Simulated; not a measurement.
# La2Sn2Au2, r2SCAN: a self-consistent calculation at fixed positions

Program: an electronic-structure code (development build), plane waves with its own PAW datasets. The cell is a known structure type with other elements put in, at an estimated volume. It was generated, and needn't be a real material.

## Input

Lengths are in Å, energies in eV and positions fractional. Keys for the starting density, mixing and convergence are left out.

```yaml
crystal:
  lattice:
    - [2.392972, 4.144747, 0.0]
    - [-2.392972, 4.144747, 0.0]
    - [0.0, 0.0, 7.812215]
  atoms:
    - { symbol: La, position: [0.0, 0.0, 0.02326] }
    - { symbol: La, position: [0.0, 0.0, 0.52326] }
    - { symbol: Sn, position: [0.6667, 0.6666, 0.8014] }
    - { symbol: Sn, position: [0.3334, 0.3333, 0.3014] }
    - { symbol: Au, position: [0.6667, 0.6666, 0.22] }
    - { symbol: Au, position: [0.3334, 0.3333, 0.72] }
kpoints:
  mp_grid: { grid: [4, 4, 3], shift: [0.0, 0.0, 0.0] }
magnetization:
  spin_polarized: false
scf:
  occupations: { method: fermi_dirac }
  lower_state_search: "off"
hamiltonian:
  pseudopotentials: { kind: paw }
  xc: r2scan
basis:
  ecutwfc: 500
```

## Result

- Free energy: -50939.3211 eV per cell, -8489.8869 eV per atom (its zero depends on the PAW datasets)
- Energy extrapolated to zero smearing: -50939.3009 eV per cell
- Valence electrons: 88
- k-points at the start of the run: 17
- Spin: not polarised

Electrons near each atom are the smooth valence density's integral over a sphere (radii in Å: La 1.40, Sn 1.40, Au 1.40). The spheres may overlap, only waves up to 11 Å⁻¹ are summed, and the values aren't ionic charges.

| Atom | Electrons |
|---|---|
| La 1 | 8.18 |
| La 2 | 8.18 |
| Sn 3 | 12.38 |
| Sn 4 | 12.38 |
| Au 5 | 17.92 |
| Au 6 | 17.92 |

Long-wave Fourier components of the smooth valence density, as its integral over the cell times exp(-iG·r), in electrons:

| h k l | d, Å | Re | Im |
|---|---|---|---|
| 0 1 0 | 4.145 | -12.7 | -0.01 |
| 1 0 0 | 4.145 | -12.7 | 0.01 |
| 1 1 0 | 4.145 | -12.7 | 0.00 |
| 0 0 2 | 3.906 | -31.2 | -1.80 |
| 0 1 1 | 3.661 | 7.57 | 9.74 |
| 0 1 -1 | 3.661 | -7.58 | 9.73 |
| 1 0 1 | 3.661 | 7.58 | 9.73 |
| 1 0 -1 | 3.661 | -7.57 | 9.74 |
| 1 1 1 | 3.661 | -7.58 | -9.74 |
| 1 1 -1 | 3.661 | 7.58 | -9.74 |
| 0 1 2 | 2.843 | 23.4 | -2.68 |
| 0 1 -2 | 2.843 | 23.4 | 2.69 |
| 1 0 2 | 2.843 | 23.4 | -2.69 |
| 1 0 -2 | 2.843 | 23.4 | 2.68 |

This state isn't known to be the ground state.
